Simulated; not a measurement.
# V2P2Na2O10, RPBE: a self-consistent calculation at fixed positions

Program: an electronic-structure code (development build), plane waves with its own PAW datasets. The cell is disordered. It was generated, and needn't be a real material.

## Input

Lengths are in Å, energies in eV and positions fractional. Keys for the starting density, mixing and convergence are left out.

```yaml
crystal:
  lattice:
    - [7.580801, 0.636497, 1.324151]
    - [0.117522, 7.275648, 0.103782]
    - [-0.1767, -0.568763, 6.713028]
  atoms:
    - { symbol: V, position: [0.171083, 0.590704, 0.366474] }
    - { symbol: V, position: [0.578224, 0.802578, 0.75499] }
    - { symbol: P, position: [0.926499, 0.982439, 0.596252] }
    - { symbol: P, position: [0.638095, 0.258133, 0.540583] }
    - { symbol: Na, position: [0.259261, 0.297919, 0.872415] }
    - { symbol: Na, position: [0.84977, 0.995538, 0.117655] }
    - { symbol: O, position: [0.464655, 0.062221, 0.131138] }
    - { symbol: O, position: [0.085613, 0.206426, 0.3726] }
    - { symbol: O, position: [0.503393, 0.769836, 0.330753] }
    - { symbol: O, position: [0.869876, 0.300582, 0.817749] }
    - { symbol: O, position: [0.346375, 0.073417, 0.461518] }
    - { symbol: O, position: [0.230423, 0.911796, 0.136151] }
    - { symbol: O, position: [0.784919, 0.647967, 0.364274] }
    - { symbol: O, position: [0.496334, 0.550568, 0.066752] }
    - { symbol: O, position: [0.220266, 0.903498, 0.706741] }
    - { symbol: O, position: [0.064746, 0.668186, 0.808141] }
kpoints:
  mp_grid: { grid: [3, 3, 3], shift: [0.5, 0.5, 0.5] }
magnetization:
  spin_polarized: false
scf:
  occupations: { method: fermi_dirac }
  lower_state_search: "off"
hamiltonian:
  pseudopotentials: { kind: paw }
  xc: rpbe
basis:
  ecutwfc: 420
```

## Result

- Free energy: -15974.7893 eV per cell, -998.4243 eV per atom (its zero depends on the PAW datasets)
- Energy extrapolated to zero smearing: -15974.2434 eV per cell
- Valence electrons: 114
- k-points at the start of the run: 14
- Spin: not polarised

Electrons near each atom are the smooth valence density's integral over a sphere (radii in Å: V 1.40, P 1.39, Na 1.40, O 0.95). The spheres may overlap, only waves up to 11 Å⁻¹ are summed, and the values aren't ionic charges.

| Atom | Electrons |
|---|---|
| V 1 | 11.12 |
| V 2 | 11.14 |
| P 3 | 3.62 |
| P 4 | 3.63 |
| Na 5 | 8.05 |
| Na 6 | 8.07 |
| O 7 | 5.17 |
| O 8 | 5.19 |
| O 9 | 5.11 |
| O 10 | 5.20 |
| O 11 | 5.11 |
| O 12 | 5.15 |
| O 13 | 5.20 |
| O 14 | 5.19 |
| O 15 | 5.19 |
| O 16 | 5.21 |

Long-wave Fourier components of the smooth valence density, as its integral over the cell times exp(-iG·r), in electrons:

| h k l | d, Å | Re | Im |
|---|---|---|---|
| 1 0 0 | 7.600 | -2.46 | -14.0 |
| 0 1 0 | 7.214 | 12.4 | 13.6 |
| 0 0 1 | 6.650 | -2.82 | -2.99 |
| 1 1 0 | 5.551 | -7.01 | -7.35 |
| 1 0 1 | 5.413 | -8.75 | 3.06 |
| 0 1 -1 | 5.113 | -0.21 | -4.16 |
| 1 -1 0 | 4.962 | -1.66 | 9.52 |
| 0 1 1 | 4.693 | 5.15 | -4.72 |
| 1 0 -1 | 4.677 | -0.78 | 1.68 |
| 1 1 1 | 4.350 | 9.89 | 1.02 |
| 1 -1 1 | 4.309 | 7.14 | 2.61 |
| 1 1 -1 | 4.178 | 1.13 | 6.82 |
| 2 0 0 | 3.800 | -4.14 | -5.53 |
| 1 -1 -1 | 3.712 | 7.31 | 4.79 |

This state isn't known to be the ground state.
